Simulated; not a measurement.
# Nd2NO3Al, a composed functional: a self-consistent calculation at fixed positions

Program: an electronic-structure code (development build), plane waves with its own PAW datasets. The cell is a slab in vacuum. It was generated, and needn't be a real material.

## Input

Lengths are in Å, energies in eV and positions fractional. Keys for the starting density, mixing and convergence are left out.

```yaml
crystal:
  lattice:
    - [3.781842, 0.0, 0.0]
    - [1.785848, 6.712705, 0.0]
    - [0.0, 0.0, 19.78452624]
  atoms:
    - { symbol: Nd, position: [0.596025, 0.765207, 0.48004709] }
    - { symbol: "N", position: [0.06949, 0.828519, 0.57037132] }
    - { symbol: O, position: [0.956791, 0.032876, 0.45282113] }
    - { symbol: O, position: [0.440976, 0.109891, 0.54733456] }
    - { symbol: Al, position: [0.933384, 0.137564, 0.545659] }
    - { symbol: O, position: [0.786572, 0.433273, 0.51109576] }
    - { symbol: Nd, position: [0.366167, 0.284971, 0.42962869] }
kpoints:
  mp_grid: { grid: [5, 3, 1], shift: [0.0, 0.0, 0.0] }
magnetization:
  spin_polarized: false
scf:
  occupations: { method: fermi_dirac, width: 0.108 }
  lower_state_search: "off"
hamiltonian:
  pseudopotentials: { kind: paw }
  xc: { exchange: slater, correlation: none }
efield:
  axis: 3
  dipole_correction: true
  amplitude: -0.154
basis:
  ecutwfc: 420
```

## Result

- Free energy: -16434.0875 eV per cell, -2347.7268 eV per atom (its zero depends on the PAW datasets)
- Energy extrapolated to zero smearing: -16433.3981 eV per cell
- Valence electrons: 54
- k-points at the start of the run: 8
- Spin: not polarised

Electrons near each atom are the smooth valence density's integral over a sphere (radii in Å: Nd 1.40, N 1.02, O 0.95, Al 1.40). The spheres may overlap, only waves up to 11 Å⁻¹ are summed, and the values aren't ionic charges.

| Atom | Electrons |
|---|---|
| Nd 1 | 11.42 |
| N 2 | 4.38 |
| O 3 | 5.56 |
| O 4 | 5.62 |
| Al 5 | 2.88 |
| O 6 | 5.51 |
| Nd 7 | 11.42 |

Long-wave Fourier components of the smooth valence density, as its integral over the cell times exp(-iG·r), in electrons:

| h k l | d, Å | Re | Im |
|---|---|---|---|
| 0 0 1 | 19.785 | -50.5 | -4.06 |
| 0 0 2 | 9.892 | 41.3 | 6.91 |
| 0 1 0 | 6.713 | 6.89 | -4.08 |
| 0 0 3 | 6.595 | -28.8 | -8.04 |
| 0 1 1 | 6.357 | -10.2 | 4.79 |
| 0 1 -1 | 6.357 | -2.56 | 1.74 |
| 0 1 2 | 5.555 | 11.1 | -3.53 |
| 0 1 -2 | 5.555 | -1.37 | 1.34 |
| 0 0 4 | 4.946 | 16.1 | 7.60 |
| 0 1 3 | 4.704 | -9.06 | 0.70 |
| 0 1 -3 | 4.704 | 3.88 | -4.18 |
| 0 1 4 | 3.982 | 4.39 | 2.82 |
| 0 1 -4 | 3.982 | -4.58 | 6.01 |
| 0 0 5 | 3.957 | -5.36 | -6.11 |

This state isn't known to be the ground state.
